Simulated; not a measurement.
# CdSnNa2S4, a composed functional: a self-consistent calculation at fixed positions

Program: an electronic-structure code (development build), plane waves with its own PAW datasets. The cell is strained, with displaced atoms. It was generated, and needn't be a real material.

## Input

Lengths are in Å, energies in eV and positions fractional. Keys for the starting density, mixing and convergence are left out.

```yaml
crystal:
  lattice:
    - [4.649832, 4.736964, 0.004434]
    - [4.612157, -4.699846, -0.040958]
    - [4.656478, -0.003941, -4.712772]
  atoms:
    - { symbol: Cd, position: [0.019292, 0.001917, 0.490014] }
    - { symbol: Sn, position: [0.241587, 0.742112, 0.008391] }
    - { symbol: Na, position: [0.79651, 0.201461, 0.007439] }
    - { symbol: Na, position: [0.537347, 0.458577, 0.497077] }
    - { symbol: S, position: [0.613201, 0.84944, 0.978267] }
    - { symbol: S, position: [0.161927, 0.392051, 0.00965] }
    - { symbol: S, position: [0.332757, 0.073082, 0.556255] }
    - { symbol: S, position: [0.923069, 0.673825, 0.429586] }
kpoints:
  mp_grid: { grid: [4, 4, 4], shift: [0.0, 0.0, 0.0] }
magnetization:
  spin_polarized: false
scf:
  occupations: { method: fermi_dirac }
  lower_state_search: "off"
hamiltonian:
  pseudopotentials: { kind: paw }
  xc:
    exchange: { pbe: { weight: 1.0, kappa: 0.852, mu: 0.258 } }
    correlation: pbe
basis:
  ecutwfc: 420
```

## Result

- Free energy: -20971.6720 eV per cell, -2621.4590 eV per atom (its zero depends on the PAW datasets)
- Energy extrapolated to zero smearing: -20971.6720 eV per cell
- Valence electrons: 76
- k-points at the start of the run: 36
- Spin: not polarised

Electrons near each atom are the smooth valence density's integral over a sphere (radii in Å: Cd 1.40, Sn 1.40, Na 1.40, S 1.32). The spheres may overlap, only waves up to 11 Å⁻¹ are summed, and the values aren't ionic charges.

| Atom | Electrons |
|---|---|
| Cd 1 | 18.80 |
| Sn 2 | 12.45 |
| Na 3 | 8.22 |
| Na 4 | 8.33 |
| S 5 | 5.34 |
| S 6 | 5.40 |
| S 7 | 5.42 |
| S 8 | 5.42 |

Long-wave Fourier components of the smooth valence density, as the integral over the cell of the density times exp(-iG·r), in electrons:

| h k l | d, Å | Re | Im |
|---|---|---|---|
| 0 1 1 | 5.425 | -8.77 | 7.05 |
| 1 0 0 | 5.419 | 13.1 | -6.90 |
| 1 0 1 | 5.419 | -7.91 | -6.92 |
| 0 1 0 | 5.356 | 12.6 | 4.54 |
| 1 -1 0 | 4.718 | 6.90 | -1.19 |
| 0 0 1 | 4.694 | -5.33 | -2.14 |
| 1 1 1 | 4.631 | -5.53 | 1.53 |
| 1 -1 -1 | 3.344 | -33.5 | 21.2 |
| 2 0 1 | 3.318 | -35.2 | -2.75 |
| 1 1 2 | 3.312 | 25.1 | -0.89 |
| 1 -1 1 | 3.312 | -34.3 | 20.3 |
| 0 2 1 | 3.292 | -35.5 | 3.63 |
| 1 1 0 | 3.281 | 25.4 | -0.39 |
| 2 -1 0 | 2.850 | 1.75 | 3.46 |

This state isn't known to be the ground state.
